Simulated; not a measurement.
# CrCaF6, PBE +U: a self-consistent calculation at fixed positions

Program: an electronic-structure code (development build), plane waves with its own PAW datasets. The cell is strained, with displaced atoms. It was generated, and needn't be a real material.

## Input

Lengths are in Å, energies in eV and positions fractional. Keys for the starting density, mixing and convergence are left out.

```yaml
crystal:
  lattice:
    - [2.704239, 4.678439, 0.002373]
    - [-2.713595, 4.683841, 0.007592]
    - [-0.001496, -3.115673, 4.782487]
  atoms:
    - { symbol: Cr, position: [0.005689, 0.993477, 0.957577] }
    - { symbol: Ca, position: [0.485607, 0.538769, 0.48262] }
    - { symbol: F, position: [0.211467, 0.59647, 0.753477] }
    - { symbol: F, position: [0.942067, 0.21939, 0.799276] }
    - { symbol: F, position: [0.627412, 0.955482, 0.786934] }
    - { symbol: F, position: [0.782292, 0.349954, 0.205487] }
    - { symbol: F, position: [0.115966, 0.7985, 0.273284] }
    - { symbol: F, position: [0.377069, 0.095267, 0.265221] }
kpoints:
  mp_grid: { grid: [4, 4, 4], shift: [0.5, 0.5, 0.5] }
magnetization:
  spin_polarized: true
scf:
  occupations: { method: fermi_dirac, width: 0.0141 }
hamiltonian:
  pseudopotentials: { kind: paw }
  xc: pbe
  hubbard:
    projectors: all-electron-ortho-atomic
    sites: [{ species: Cr, l: d, u_eff: 4.8 }]
basis:
  ecutwfc: 420
```

## Result

- Free energy: -10047.1467 eV per cell, -1255.8933 eV per atom (its zero depends on the PAW datasets)
- Energy extrapolated to zero smearing: -10047.1467 eV per cell
- Valence electrons: 66
- k-points at the start of the run: 32
- Spin: collinear
- Total spin moment of the cell: about 2.0 μB

Electrons near each atom are the smooth valence density's integral over a sphere (radii in Å: Cr 1.40, Ca 1.40, F 0.96). The spheres may overlap, only waves up to 11 Å⁻¹ are summed, and the values aren't ionic charges. The spin moments are the program's own, from other spheres that don't overlap.

| Atom | Electrons | Spin moment, μB |
|---|---|---|
| Cr 1 | 14.34 | 1.61 |
| Ca 2 | 8.61 | 0.00 |
| F 3 | 6.67 | -0.03 |
| F 4 | 6.76 | -0.02 |
| F 5 | 6.69 | -0.02 |
| F 6 | 6.68 | -0.04 |
| F 7 | 6.71 | -0.03 |
| F 8 | 6.66 | -0.03 |

Eigenvalues of the Hubbard occupation matrices (spin up; spin down):

- Cr 1 3d: 0.30 0.35 0.37 0.97 0.97; 0.11 0.12 0.16 0.26 0.27

Long-wave Fourier components of the smooth valence density, as its integral over the cell times exp(-iG·r), in electrons:

| h k l | d, Å | Re | Im |
|---|---|---|---|
| 0 0 1 | 4.786 | 7.22 | 1.75 |
| 0 1 0 | 4.465 | 9.47 | -1.28 |
| 1 0 0 | 4.453 | 8.17 | -2.89 |
| 1 1 -1 | 4.448 | 10.7 | -0.16 |
| 1 1 0 | 3.925 | 20.4 | 0.23 |
| 1 0 -1 | 3.925 | 20.4 | -0.32 |
| 0 1 -1 | 3.923 | 18.1 | -6.31 |
| 0 1 1 | 2.855 | 12.0 | -2.30 |
| 1 0 1 | 2.849 | 12.0 | 7.98 |
| 1 1 -2 | 2.845 | 11.8 | -6.60 |
| 1 -1 0 | 2.709 | -1.73 | 2.17 |
| 1 2 -1 | 2.707 | -1.99 | -4.43 |
| 2 1 -1 | 2.702 | 0.83 | -2.93 |
| 1 1 1 | 2.450 | -1.25 | -1.89 |

This state isn't known to be the ground state.
